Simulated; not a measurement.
# Ca4Se4, a composed functional: a self-consistent calculation at fixed positions

Program: an electronic-structure code (development build), plane waves with its own PAW datasets. The cell is strained, with displaced atoms. It was generated, and needn't be a real material.

## Input

Lengths are in Å, energies in eV and positions fractional. Keys for the starting density, mixing and convergence are left out.

```yaml
crystal:
  lattice:
    - [-2.983492, 6.169486, 2.873625]
    - [3.060065, -3.018686, 5.691711]
    - [3.039212, 3.089649, 0.045908]
  atoms:
    - { symbol: Ca, position: [0.009318, 0.008909, 0.030316] }
    - { symbol: Ca, position: [0.973214, 0.52598, 0.545761] }
    - { symbol: Ca, position: [0.489564, 0.771411, 0.712549] }
    - { symbol: Ca, position: [0.481901, 0.241101, 0.328544] }
    - { symbol: Se, position: [0.308852, 0.389091, 0.83945] }
    - { symbol: Se, position: [0.212849, 0.876453, 0.369113] }
    - { symbol: Se, position: [0.738426, 0.128729, 0.584728] }
    - { symbol: Se, position: [0.76048, 0.632431, 0.067565] }
kpoints:
  mp_grid: { grid: [3, 3, 5], shift: [0.0, 0.5, 0.0] }
magnetization:
  spin_polarized: false
scf:
  occupations: { method: fermi_dirac }
  lower_state_search: "off"
hamiltonian:
  pseudopotentials: { kind: paw }
  xc: { exchange: b88, correlation: lda }
basis:
  ecutwfc: 420
```

## Result

- Free energy: -29461.2639 eV per cell, -3682.6580 eV per atom (its zero depends on the PAW datasets)
- Energy extrapolated to zero smearing: -29461.2639 eV per cell
- Valence electrons: 104
- k-points at the start of the run: 23
- Spin: not polarised

Electrons near each atom are the smooth valence density's integral over a sphere (radii in Å: Ca 1.40, Se 1.40). The spheres may overlap, only waves up to 11 Å⁻¹ are summed, and the values aren't ionic charges.

| Atom | Electrons |
|---|---|
| Ca 1 | 8.47 |
| Ca 2 | 8.55 |
| Ca 3 | 8.46 |
| Ca 4 | 8.58 |
| Se 5 | 15.23 |
| Se 6 | 15.26 |
| Se 7 | 15.22 |
| Se 8 | 15.22 |

Long-wave Fourier components of the smooth valence density, as its integral over the cell times exp(-iG·r), in electrons:

| h k l | d, Å | Re | Im |
|---|---|---|---|
| 0 1 0 | 6.943 | 1.16 | 1.92 |
| 1 0 0 | 6.867 | -2.12 | 0.77 |
| 1 -1 0 | 5.560 | 3.38 | -9.37 |
| 1 1 0 | 4.404 | 3.77 | 6.32 |
| 1 0 1 | 4.163 | 1.32 | -5.34 |
| 0 0 1 | 4.101 | -6.07 | 4.00 |
| 0 1 1 | 3.663 | -4.88 | -3.14 |
| 1 -1 1 | 3.663 | 6.78 | 0.02 |
| 1 1 1 | 3.485 | -22.4 | -11.6 |
| 0 2 0 | 3.471 | 0.56 | -1.89 |
| 2 0 0 | 3.433 | -18.9 | 6.11 |
| 1 -2 0 | 3.430 | -23.3 | 2.94 |
| 0 1 -1 | 3.412 | -22.2 | 14.9 |
| 2 -1 0 | 3.403 | -6.20 | -13.5 |

This state isn't known to be the ground state.
